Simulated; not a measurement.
# YCu, a composed functional: a self-consistent calculation at fixed positions

Program: an electronic-structure code (development build), plane waves with its own PAW datasets. The cell is a known structure type with other elements put in, then strained and with its atoms displaced. It was generated, and needn't be a real material.

## Input

Lengths are in Å, energies in eV and positions fractional. Keys for the starting density, mixing and convergence are left out.

```yaml
crystal:
  lattice:
    - [3.38831, 0.004533, -0.001709]
    - [0.004533, 3.376238, 0.0084]
    - [-0.001709, 0.0084, 3.396829]
  atoms:
    - { symbol: "Y", position: [0.466751, 0.459005, 0.518609], spin: 0.0 }
    - { symbol: Cu, position: [0.006574, 0.032437, 0.986112], spin: 1.0 }
kpoints:
  mp_grid: { grid: [3, 3, 3], shift: [0, 0, 0] }
magnetization:
  spin_polarized: true
scf:
  occupations: { method: gaussian, width: 0.27 }
hamiltonian:
  pseudopotentials: { kind: paw }
  xc:
    exchange: pbe
    correlation: pbe
    exx: { coeff: 0.156, omega: 0.274 }
basis:
  ecutwfc: 420
```

## Result

The hybrid ran on the mesh above. Its free energy and density were then corrected to a 5×5×5 mesh, by adding the change that a PBE run showed between the two meshes.

- Free energy: -10474.8856 eV per cell, -5237.4428 eV per atom (its zero depends on the PAW datasets)
- Valence electrons: 30
- k-points at the start of the run: 14
- Spin: collinear
- Total spin moment of the cell: about 0.4 μB

Electrons near each atom are the smooth valence density's integral over a sphere (radii in Å: Y 1.40, Cu 1.40). The spheres may overlap, only waves up to 11 Å⁻¹ are summed, and the values aren't ionic charges. The spin moments are the program's own, from other spheres that don't overlap.

| Atom | Electrons | Spin moment, μB |
|---|---|---|
| Y 1 | 8.98 | 0.10 |
| Cu 2 | 18.66 | 0.09 |

Long-wave Fourier components of the smooth valence density, as its integral over the cell times exp(-iG·r), in electrons:

| h k l | d, Å | Re | Im |
|---|---|---|---|
| 0 0 1 | 3.397 | 9.42 | 2.05 |
| 1 0 0 | 3.388 | 9.56 | -1.89 |
| 0 1 0 | 3.376 | 9.32 | -4.65 |
| 0 1 1 | 2.401 | 16.7 | -0.96 |
| 1 0 -1 | 2.400 | 16.5 | -0.43 |
| 1 0 1 | 2.398 | 16.8 | 0.95 |
| 1 1 0 | 2.395 | 16.0 | -1.41 |
| 0 1 -1 | 2.389 | 15.9 | -2.31 |
| 1 -1 0 | 2.388 | 16.6 | 1.90 |
| 1 1 1 | 1.960 | 8.35 | -2.71 |
| 1 -1 -1 | 1.958 | 8.30 | 0.65 |
| 1 1 -1 | 1.955 | 8.14 | -5.16 |
| 1 -1 1 | 1.950 | 8.00 | 3.20 |
| 0 0 2 | 1.698 | 11.5 | 1.29 |

This state isn't known to be the ground state.
